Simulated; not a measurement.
# Sn4Cu4Gd3, PBE: a self-consistent calculation at fixed positions

Program: an electronic-structure code (development build), plane waves with its own PAW datasets. The cell is disordered. It was generated, and needn't be a real material.

## Input

Lengths are in Å, energies in eV and positions fractional. Keys for the starting density, mixing and convergence are left out.

```yaml
crystal:
  lattice:
    - [6.290495, -1.355838, -0.040449]
    - [0.212078, 7.022073, -0.622974]
    - [-1.017642, -0.242273, 5.712271]
  atoms:
    - { symbol: Sn, position: [0.02456, 0.439167, 0.108973] }
    - { symbol: Sn, position: [0.023592, 0.930511, 0.780849] }
    - { symbol: Cu, position: [0.688412, 0.200865, 0.825965] }
    - { symbol: Cu, position: [0.442078, 0.583502, 0.255611] }
    - { symbol: Cu, position: [0.600802, 0.831969, 0.643993] }
    - { symbol: Cu, position: [0.729733, 0.645497, 0.994399] }
    - { symbol: Gd, position: [0.856422, 0.122613, 0.374453] }
    - { symbol: Gd, position: [0.339151, 0.149942, 0.21701] }
    - { symbol: Gd, position: [0.307278, 0.38832, 0.748521] }
    - { symbol: Sn, position: [0.900789, 0.544569, 0.624603] }
    - { symbol: Sn, position: [0.164414, 0.783341, 0.400553] }
kpoints:
  mp_grid: { grid: [3, 3, 3], shift: [0.0, 0.5, 0.0] }
magnetization:
  spin_polarized: false
scf:
  occupations: { method: fermi_dirac }
  lower_state_search: "off"
hamiltonian:
  pseudopotentials: { kind: paw }
  xc: pbe
basis:
  ecutwfc: 420
```

## Result

- Free energy: -78571.4615 eV per cell, -7142.8601 eV per atom (its zero depends on the PAW datasets)
- Energy extrapolated to zero smearing: -78570.1977 eV per cell
- Valence electrons: 186
- k-points at the start of the run: 14
- Spin: not polarised

Electrons near each atom are the smooth valence density's integral over a sphere (radii in Å: Sn 1.40, Cu 1.40, Gd 1.40). The spheres may overlap, only waves up to 11 Å⁻¹ are summed, and the values aren't ionic charges.

| Atom | Electrons |
|---|---|
| Sn 1 | 12.55 |
| Sn 2 | 12.49 |
| Cu 3 | 18.38 |
| Cu 4 | 18.49 |
| Cu 5 | 18.40 |
| Cu 6 | 18.44 |
| Gd 7 | 15.96 |
| Gd 8 | 15.95 |
| Gd 9 | 15.91 |
| Sn 10 | 12.45 |
| Sn 11 | 12.50 |

Long-wave Fourier components of the smooth valence density, as the integral over the cell of the density times exp(-iG·r), in electrons:

| h k l | d, Å | Re | Im |
|---|---|---|---|
| 0 1 0 | 6.838 | -13.2 | 3.73 |
| 1 0 0 | 6.205 | -4.03 | 15.8 |
| 0 0 1 | 5.641 | 0.03 | 7.61 |
| 1 -1 0 | 5.158 | 11.6 | 11.5 |
| 0 1 -1 | 4.765 | -17.1 | -18.8 |
| 1 0 -1 | 4.658 | 24.4 | 7.12 |
| 1 1 0 | 4.184 | -2.35 | 3.10 |
| 0 1 1 | 4.030 | -18.1 | -3.58 |
| 1 -1 -1 | 3.878 | 9.33 | -14.8 |
| 1 1 -1 | 3.821 | 2.63 | 8.98 |
| 1 0 1 | 3.816 | -30.5 | 11.1 |
| 1 -1 1 | 3.739 | 14.4 | -18.4 |
| 0 2 0 | 3.419 | -6.19 | -22.9 |
| 1 -2 0 | 3.297 | -8.68 | -24.2 |

This state isn't known to be the ground state. Spin polarisation was switched off, and a magnetic state may lie much lower.
